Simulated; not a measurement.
# Os2S8Mo6, r2SCAN: a self-consistent calculation at fixed positions

Program: an electronic-structure code (development build), plane waves with its own PAW datasets. The cell is a known structure type with other elements put in, then strained and with its atoms displaced. It was generated, and needn't be a real material.

## Input

Lengths are in Å, energies in eV and positions fractional. Keys for the starting density, mixing and convergence are left out.

```yaml
crystal:
  lattice:
    - [6.478421, -0.014972, -0.037691]
    - [-0.164421, 6.36472, -0.007549]
    - [-0.8638, -0.685924, 6.403612]
  atoms:
    - { symbol: Os, position: [0.090359, 0.999552, 0.842301] }
    - { symbol: Os, position: [0.903688, 0.004639, 0.158014] }
    - { symbol: S, position: [0.106053, 0.736694, 0.368248] }
    - { symbol: S, position: [0.892733, 0.260985, 0.640743] }
    - { symbol: S, position: [0.210379, 0.198324, 0.177419] }
    - { symbol: S, position: [0.792478, 0.788794, 0.819633] }
    - { symbol: S, position: [0.386044, 0.137676, 0.717605] }
    - { symbol: S, position: [0.614956, 0.862035, 0.261199] }
    - { symbol: S, position: [0.728203, 0.363609, 0.131224] }
    - { symbol: S, position: [0.267538, 0.628849, 0.867383] }
    - { symbol: Mo, position: [0.226142, 0.416607, 0.538266] }
    - { symbol: Mo, position: [0.775385, 0.595089, 0.476722] }
    - { symbol: Mo, position: [0.409518, 0.553722, 0.230216] }
    - { symbol: Mo, position: [0.600115, 0.474364, 0.778337] }
    - { symbol: Mo, position: [0.557277, 0.237732, 0.409046] }
    - { symbol: Mo, position: [0.454269, 0.764586, 0.594902] }
kpoints:
  mp_grid: { grid: [3, 3, 3], shift: [0.5, 0.0, 0.0] }
magnetization:
  spin_polarized: false
scf:
  occupations: { method: gaussian, width: 0.0864 }
  lower_state_search: "off"
hamiltonian:
  pseudopotentials: { kind: paw }
  xc: r2scan
basis:
  ecutwfc: 500
```

## Result

- Free energy: -59852.4970 eV per cell, -3740.7811 eV per atom (its zero depends on the PAW datasets)
- Energy extrapolated to zero smearing: -59852.4749 eV per cell
- Valence electrons: 164
- k-points at the start of the run: 14
- Spin: not polarised

Electrons near each atom are the smooth valence density's integral over a sphere (radii in Å: Os 1.40, S 1.32, Mo 1.40). The spheres may overlap, only waves up to 11 Å⁻¹ are summed, and the values aren't ionic charges.

| Atom | Electrons |
|---|---|
| Os 1 | 14.98 |
| Os 2 | 15.03 |
| S 3 | 5.55 |
| S 4 | 5.56 |
| S 5 | 5.69 |
| S 6 | 5.87 |
| S 7 | 5.72 |
| S 8 | 5.80 |
| S 9 | 5.56 |
| S 10 | 5.60 |
| Mo 11 | 13.07 |
| Mo 12 | 13.12 |
| Mo 13 | 13.10 |
| Mo 14 | 13.20 |
| Mo 15 | 13.05 |
| Mo 16 | 13.19 |

Long-wave Fourier components of the smooth valence density, as its integral over the cell times exp(-iG·r), in electrons:

| h k l | d, Å | Re | Im |
|---|---|---|---|
| 1 0 0 | 6.410 | -14.3 | 1.87 |
| 0 0 1 | 6.398 | -21.8 | 1.41 |
| 0 1 0 | 6.327 | -12.1 | 2.37 |
| 1 0 -1 | 4.889 | 11.9 | -0.54 |
| 0 1 -1 | 4.764 | 27.9 | 1.07 |
| 1 -1 0 | 4.603 | 31.8 | 1.63 |
| 1 1 0 | 4.409 | 27.4 | -1.78 |
| 0 1 1 | 4.273 | 19.1 | -2.09 |
| 1 0 1 | 4.237 | 25.8 | 0.81 |
| 1 1 -1 | 3.966 | -0.15 | 0.74 |
| 1 -1 -1 | 3.779 | 3.18 | -1.18 |
| 1 -1 1 | 3.696 | 23.5 | 1.82 |
| 1 1 1 | 3.368 | 37.6 | -2.38 |
| 2 0 0 | 3.205 | 2.49 | -0.95 |

This state isn't known to be the ground state.
